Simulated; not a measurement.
# Ag2Ga2SSe3, PBE: a self-consistent calculation at fixed positions

Program: an electronic-structure code (development build), plane waves with its own PAW datasets. The cell is a crystal's, with a point defect. It was generated, and needn't be a real material.

## Input

Lengths are in Å, energies in eV and positions fractional. Keys for the starting density, mixing and convergence are left out.

```yaml
crystal:
  lattice:
    - [-0.016699, 5.944565, 0.014114]
    - [5.977549, -0.016699, -0.010261]
    - [2.989771, 2.951079, -5.449303]
  atoms:
    - { symbol: Ag, position: [0.002021, 0.983378, 0.008239] }
    - { symbol: Ag, position: [0.725901, 0.231766, 0.499396] }
    - { symbol: Ga, position: [0.512957, 0.472384, 0.99309] }
    - { symbol: Ga, position: [0.27616, 0.742936, 0.470994] }
    - { symbol: S, position: [0.395043, 0.405723, 0.727356] }
    - { symbol: Se, position: [0.589949, 0.128949, 0.238887] }
    - { symbol: Se, position: [0.818434, 0.842627, 0.764537] }
    - { symbol: Se, position: [0.133345, 0.625255, 0.242638] }
kpoints:
  mp_grid: { grid: [4, 4, 4], shift: [0.0, 0.5, 0.0] }
magnetization:
  spin_polarized: false
scf:
  occupations: { method: fermi_dirac }
  lower_state_search: "off"
hamiltonian:
  pseudopotentials: { kind: paw }
  xc: pbe
basis:
  ecutwfc: 420
```

## Result

- Free energy: -40059.1316 eV per cell, -5007.3915 eV per atom (its zero depends on the PAW datasets)
- Energy extrapolated to zero smearing: -40059.1310 eV per cell
- Valence electrons: 118
- k-points at the start of the run: 32
- Spin: not polarised

Electrons near each atom are the smooth valence density's integral over a sphere (radii in Å: Ag 1.40, Ga 1.40, S 1.32, Se 1.40). The spheres may overlap, only waves up to 11 Å⁻¹ are summed, and the values aren't ionic charges.

| Atom | Electrons |
|---|---|
| Ag 1 | 18.07 |
| Ag 2 | 18.15 |
| Ga 3 | 12.30 |
| Ga 4 | 11.98 |
| S 5 | 5.34 |
| Se 6 | 15.26 |
| Se 7 | 15.10 |
| Se 8 | 15.11 |

Long-wave Fourier components of the smooth valence density, as its integral over the cell times exp(-iG·r), in electrons:

| h k l | d, Å | Re | Im |
|---|---|---|---|
| 0 0 1 | 5.451 | 2.41 | -11.8 |
| 0 1 1 | 5.249 | -1.72 | 9.15 |
| 0 1 0 | 5.234 | 10.3 | 3.52 |
| 1 0 0 | 5.229 | 0.71 | 12.8 |
| 1 0 1 | 5.209 | -4.52 | 0.47 |
| 1 -1 0 | 4.227 | -8.88 | -3.08 |
| 1 1 1 | 4.203 | 10.4 | -4.57 |
| 1 -1 -1 | 3.350 | 48.5 | -44.2 |
| 1 -1 1 | 3.331 | 40.8 | 33.3 |
| 1 1 0 | 3.330 | 38.5 | 40.3 |
| 1 1 2 | 3.327 | 53.5 | -28.9 |
| 0 1 2 | 3.110 | -4.03 | -12.9 |
| 1 0 -1 | 3.107 | 20.0 | -5.75 |
| 0 1 -1 | 3.101 | 10.1 | 1.58 |

This state isn't known to be the ground state.
